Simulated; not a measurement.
# PaNa3F8, LDA: a self-consistent calculation at fixed positions

Program: an electronic-structure code (development build), plane waves with its own PAW datasets. The cell matches entry 1527191 of the Crystallography Open Database, at 0.982 times its volume per atom.

## Input

Lengths are in Å, energies in eV and positions fractional. Keys for the starting density, mixing and convergence are left out.

```yaml
crystal:
  lattice:
    - [0.0, 5.459799, 0.0]
    - [5.459799, 0.0, 0.0]
    - [2.7299, 2.7299, -5.451848]
  atoms:
    - { symbol: Pa, position: [0.0, 0.0, 0.0] }
    - { symbol: Na, position: [0.75, 0.25, 0.5] }
    - { symbol: Na, position: [0.25, 0.75, 0.5] }
    - { symbol: F, position: [0.3489, 0.3489, 0.7748] }
    - { symbol: F, position: [0.3489, 0.8763, 0.7748] }
    - { symbol: F, position: [0.8763, 0.8763, 0.7748] }
    - { symbol: F, position: [0.8763, 0.3489, 0.7748] }
    - { symbol: F, position: [0.6511, 0.1237, 0.2252] }
    - { symbol: F, position: [0.6511, 0.6511, 0.2252] }
    - { symbol: F, position: [0.1237, 0.6511, 0.2252] }
    - { symbol: F, position: [0.1237, 0.1237, 0.2252] }
    - { symbol: Na, position: [0.5, 0.5, 0.0] }
kpoints:
  mp_grid: { grid: [4, 4, 4], shift: [0.0, 0.0, 0.5] }
magnetization:
  spin_polarized: false
scf:
  occupations: { method: fermi_dirac }
  lower_state_search: "off"
hamiltonian:
  pseudopotentials: { kind: paw }
  xc: lda
basis:
  ecutwfc: 420
```

## Result

- Free energy: -24046.6218 eV per cell, -2003.8852 eV per atom (its zero depends on the PAW datasets)
- Energy extrapolated to zero smearing: -24046.6218 eV per cell
- Valence electrons: 96
- k-points at the start of the run: 11
- Spin: not polarised

Electrons near each atom are the smooth valence density's integral over a sphere (radii in Å: Pa 1.40, Na 1.40, F 0.96). The spheres may overlap, only waves up to 11 Å⁻¹ are summed, and the values aren't ionic charges.

| Atom | Electrons |
|---|---|
| Pa 1 | 9.85 |
| Na 2 | 8.30 |
| Na 3 | 8.30 |
| F 4 | 6.70 |
| F 5 | 6.70 |
| F 6 | 6.70 |
| F 7 | 6.70 |
| F 8 | 6.70 |
| F 9 | 6.70 |
| F 10 | 6.70 |
| F 11 | 6.70 |
| Na 12 | 8.38 |

Long-wave Fourier components of the smooth valence density, as its integral over the cell times exp(-iG·r), in electrons:

| h k l | d, Å | Re | Im |
|---|---|---|---|
| 0 0 1 | 5.452 | 9.22 | 0.00 |
| 1 0 0 | 4.882 | 3.87 | 0.00 |
| 0 1 0 | 4.882 | 3.87 | 0.00 |
| 0 1 1 | 4.882 | 3.87 | 0.00 |
| 1 0 1 | 4.882 | 3.87 | 0.00 |
| 1 1 1 | 3.861 | -0.34 | 0.00 |
| 1 -1 0 | 3.861 | -0.34 | 0.00 |
| 1 1 0 | 3.151 | 25.5 | 0.00 |
| 1 -1 -1 | 3.151 | 25.5 | 0.00 |
| 1 1 2 | 3.151 | 25.5 | 0.00 |
| 1 -1 1 | 3.151 | 25.5 | 0.00 |
| 0 1 2 | 3.026 | -3.99 | 0.00 |
| 0 1 -1 | 3.026 | -3.99 | 0.00 |
| 1 0 -1 | 3.026 | -3.99 | 0.00 |

This state isn't known to be the ground state.
